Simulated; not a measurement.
# O2Na5PtS, a composed functional: a self-consistent calculation at fixed positions

Program: an electronic-structure code (development build), plane waves with its own PAW datasets. The cell is a known structure type with other elements put in, at an estimated volume. It was generated, and needn't be a real material.

## Input

Lengths are in Å, energies in eV and positions fractional. Keys for the starting density, mixing and convergence are left out.

```yaml
crystal:
  lattice:
    - [4.635502, 0.0, 0.0]
    - [0.0, 4.635502, 0.0]
    - [0.0, 0.0, 8.345839]
  atoms:
    - { symbol: O, position: [0.0, 0.0, 0.2198] }
    - { symbol: O, position: [0.0, 0.0, 0.7802] }
    - { symbol: Na, position: [0.5, 0.0, 0.2622] }
    - { symbol: Na, position: [0.0, 0.5, 0.2622] }
    - { symbol: Na, position: [0.5, 0.0, 0.7378] }
    - { symbol: Na, position: [0.0, 0.5, 0.7378] }
    - { symbol: Pt, position: [0.0, 0.0, 0.0] }
    - { symbol: Na, position: [0.0, 0.0, 0.5] }
    - { symbol: S, position: [0.5, 0.5, 0.5] }
kpoints:
  mp_grid: { grid: [4, 4, 2], shift: [0.0, 0.0, 0.5] }
magnetization:
  spin_polarized: false
scf:
  occupations: { method: fermi_dirac }
  lower_state_search: "off"
hamiltonian:
  pseudopotentials: { kind: paw }
  xc: { exchange: r2scan, correlation: pbe }
basis:
  ecutwfc: 500
```

## Result

- Free energy: -22025.7618 eV per cell, -2447.3069 eV per atom (its zero depends on the PAW datasets)
- Energy extrapolated to zero smearing: -22025.6511 eV per cell
- Valence electrons: 81
- k-points at the start of the run: 6
- Spin: not polarised

Electrons near each atom are the smooth valence density's integral over a sphere (radii in Å: O 0.95, Na 1.40, Pt 1.40, S 1.32). The spheres may overlap, only waves up to 11 Å⁻¹ are summed, and the values aren't ionic charges.

| Atom | Electrons |
|---|---|
| O 1 | 5.79 |
| O 2 | 5.79 |
| Na 3 | 8.31 |
| Na 4 | 8.31 |
| Na 5 | 8.31 |
| Na 6 | 8.31 |
| Pt 7 | 17.58 |
| Na 8 | 8.29 |
| S 9 | 5.27 |

Long-wave Fourier components of the smooth valence density, as its integral over the cell times exp(-iG·r), in electrons:

| h k l | d, Å | Re | Im |
|---|---|---|---|
| 0 0 1 | 8.346 | 2.43 | 0.00 |
| 0 1 0 | 4.636 | 28.6 | 0.00 |
| 1 0 0 | 4.636 | 28.6 | 0.00 |
| 0 0 2 | 4.173 | -13.9 | 0.00 |
| 0 1 1 | 4.052 | 12.2 | 0.00 |
| 0 1 -1 | 4.052 | 12.2 | 0.00 |
| 1 0 1 | 4.052 | 12.2 | 0.00 |
| 1 0 -1 | 4.052 | 12.2 | 0.00 |
| 1 1 0 | 3.278 | 3.63 | 0.00 |
| 1 -1 0 | 3.278 | 3.63 | 0.00 |
| 0 1 2 | 3.101 | 6.32 | 0.00 |
| 0 1 -2 | 3.101 | 6.32 | 0.00 |
| 1 0 2 | 3.101 | 6.32 | 0.00 |
| 1 0 -2 | 3.101 | 6.32 | 0.00 |

This state isn't known to be the ground state.
